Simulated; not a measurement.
# Ru4Ge2S8, a composed functional: a self-consistent calculation at fixed positions

Program: an electronic-structure code (development build), plane waves with its own PAW datasets. The cell is a known structure type with other elements put in, at an estimated volume. It was generated, and needn't be a real material.

## Input

Lengths are in Å, energies in eV and positions fractional. Keys for the starting density, mixing and convergence are left out.

```yaml
crystal:
  lattice:
    - [0.0, 6.68737819, 0.0]
    - [6.68737819, 0.0, 0.0]
    - [3.34368909, 3.34368909, -5.61665555]
  atoms:
    - { symbol: Ru, position: [0.875, 0.625, 0.75] }
    - { symbol: Ru, position: [0.375, 0.625, 0.25] }
    - { symbol: Ru, position: [0.375, 0.625, 0.75] }
    - { symbol: Ru, position: [0.375, 0.125, 0.25] }
    - { symbol: Ge, position: [0.0, 0.0, 0.0] }
    - { symbol: Ge, position: [0.75, 0.25, 0.5] }
    - { symbol: S, position: [0.6, 0.359, 0.282] }
    - { symbol: S, position: [0.109, 0.368, 0.782] }
    - { symbol: S, position: [0.118, 0.359, 0.282] }
    - { symbol: S, position: [0.109, 0.85, 0.782] }
    - { symbol: S, position: [0.15, 0.891, 0.218] }
    - { symbol: S, position: [0.641, 0.4, 0.718] }
    - { symbol: S, position: [0.632, 0.891, 0.218] }
    - { symbol: S, position: [0.641, 0.882, 0.718] }
kpoints:
  mp_grid: { grid: [3, 3, 3], shift: [0.0, 0.0, 0.0] }
magnetization:
  spin_polarized: false
scf:
  occupations: { method: cold, width: 0.0263 }
  lower_state_search: "off"
hamiltonian:
  pseudopotentials: { kind: paw }
  xc:
    exchange: { pbe: { weight: 1.0, kappa: 0.595, mu: 0.2172 } }
    correlation: pbesol
basis:
  ecutwfc: 420
```

## Result

- Free energy: -39328.7999 eV per cell, -2809.2000 eV per atom (its zero depends on the PAW datasets)
- Energy extrapolated to zero smearing: -39328.8006 eV per cell
- Valence electrons: 140
- k-points at the start of the run: 6
- Spin: not polarised

Electrons near each atom are the smooth valence density's integral over a sphere (radii in Å: Ru 1.40, Ge 1.40, S 1.32). The spheres may overlap, only waves up to 11 Å⁻¹ are summed, and the values aren't ionic charges.

| Atom | Electrons |
|---|---|
| Ru 1 | 15.21 |
| Ru 2 | 15.21 |
| Ru 3 | 15.21 |
| Ru 4 | 15.21 |
| Ge 5 | 13.87 |
| Ge 6 | 13.87 |
| S 7 | 5.62 |
| S 8 | 5.62 |
| S 9 | 5.62 |
| S 10 | 5.62 |
| S 11 | 5.62 |
| S 12 | 5.62 |
| S 13 | 5.62 |
| S 14 | 5.62 |

Long-wave Fourier components of the smooth valence density, as its integral over the cell times exp(-iG·r), in electrons:

| h k l | d, Å | Re | Im |
|---|---|---|---|
| 0 1 0 | 5.746 | -6.57 | 6.57 |
| 0 1 1 | 5.746 | -6.57 | -6.57 |
| 1 0 0 | 5.746 | -6.57 | -6.57 |
| 1 0 1 | 5.746 | -6.57 | 6.57 |
| 1 1 0 | 3.617 | 20.6 | 0.00 |
| 1 1 2 | 3.617 | 20.6 | 0.00 |
| 1 -1 1 | 3.617 | 20.6 | 0.00 |
| 1 -1 -1 | 3.617 | 20.6 | 0.00 |
| 0 2 1 | 3.344 | 20.3 | 0.00 |
| 2 0 1 | 3.344 | 20.3 | 0.00 |
| 0 1 2 | 3.267 | 27.6 | -27.6 |
| 1 0 2 | 3.267 | 27.6 | 27.6 |
| 0 1 -1 | 3.267 | 27.6 | 27.6 |
| 1 0 -1 | 3.267 | 27.6 | -27.6 |

This state isn't known to be the ground state.
